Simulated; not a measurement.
# Mn4Ta2, PBE with spin-orbit coupling: a self-consistent calculation at fixed positions

Program: an electronic-structure code (development build), plane waves with its own PAW datasets. The cell is a known structure type with other elements put in, at an estimated volume. It was generated, and needn't be a real material.

## Input

Lengths are in Å, energies in eV and positions fractional. Keys for the starting density, mixing and convergence are left out.

```yaml
crystal:
  lattice:
    - [0.0, 6.5180337, 0.0]
    - [3.25901685, 0.0, 0.0]
    - [1.62950892, 1.62950892, -4.09955502]
  atoms:
    - { symbol: Mn, position: [0.1665, 0.333, 0.334], spin: 4.5, spin_axis: [0.34649, 0.34649, -0.87171] }
    - { symbol: Mn, position: [0.6665, 0.333, 0.334], spin: -4.5, spin_axis: [0.34649, 0.34649, -0.87171] }
    - { symbol: Mn, position: [0.3335, 0.667, 0.666], spin: 4.5, spin_axis: [0.34649, 0.34649, -0.87171] }
    - { symbol: Mn, position: [0.8335, 0.667, 0.666], spin: -4.5, spin_axis: [0.34649, 0.34649, -0.87171] }
    - { symbol: Ta, position: [0.0, 0.0, 0.0] }
    - { symbol: Ta, position: [0.5, 0.0, 0.0] }
kpoints:
  mp_grid: { grid: [3, 6, 5], shift: [0.0, 0.0, 0.5] }
magnetization:
  noncollinear: true
  spin_orbit: true
scf:
  occupations: { method: fermi_dirac, width: 0.0209 }
hamiltonian:
  pseudopotentials: { kind: paw_fr }
  xc: pbe
basis:
  ecutwfc: 420
```

## Result

- Free energy: -35504.8496 eV per cell, -5917.4749 eV per atom (its zero depends on the PAW datasets)
- Energy extrapolated to zero smearing: -35504.8447 eV per cell
- Valence electrons: 86
- k-points at the start of the run: 46
- Spin: spinor wavefunctions
- Total spin moment of the cell: about (0.0, 0.0, 0.0) μB

Electrons near each atom are the smooth valence density's integral over a sphere (radii in Å: Mn 1.40, Ta 1.40). The spheres may overlap, only waves up to 11 Å⁻¹ are summed, and the values aren't ionic charges. The spin moments are the program's own, under a smooth weight round each atom that overlaps its neighbours', so an atom can show some of a neighbour's spin and they needn't add up to the total.

| Atom | Electrons | Spin moment (x, y, z), μB |
|---|---|---|
| Mn 1 | 14.73 | -1.21, 1.50, 0.55 |
| Mn 2 | 14.73 | 1.21, -1.50, -0.55 |
| Mn 3 | 14.73 | -1.21, 1.50, 0.55 |
| Mn 4 | 14.73 | 1.21, -1.50, -0.55 |
| Ta 5 | 11.35 | 0.00, 0.00, 0.00 |
| Ta 6 | 11.35 | 0.00, 0.00, 0.00 |

Long-wave Fourier components of the smooth valence density, as the integral over the cell of the density times exp(-iG·r), in electrons:

| h k l | d, Å | Re | Im |
|---|---|---|---|
| 0 0 1 | 4.100 | -6.83 | 0.00 |
| 0 1 1 | 3.029 | -7.66 | 0.00 |
| 2 0 1 | 3.029 | -7.62 | 0.00 |
| 0 1 0 | 3.029 | -7.65 | 0.00 |
| 2 0 0 | 3.029 | -7.72 | 0.00 |
| 2 -1 0 | 2.304 | 43.0 | 0.00 |
| 2 1 1 | 2.304 | 43.0 | 0.00 |
| 0 1 2 | 2.094 | 38.6 | 0.00 |
| 2 0 2 | 2.094 | 38.6 | 0.00 |
| 0 1 -1 | 2.094 | 38.6 | 0.00 |
| 2 0 -1 | 2.094 | 38.7 | 0.00 |
| 0 0 2 | 2.050 | -7.82 | 0.00 |
| 2 1 2 | 2.009 | -8.05 | 0.00 |
| 2 -1 1 | 2.009 | -8.05 | 0.00 |

This state isn't known to be the ground state.
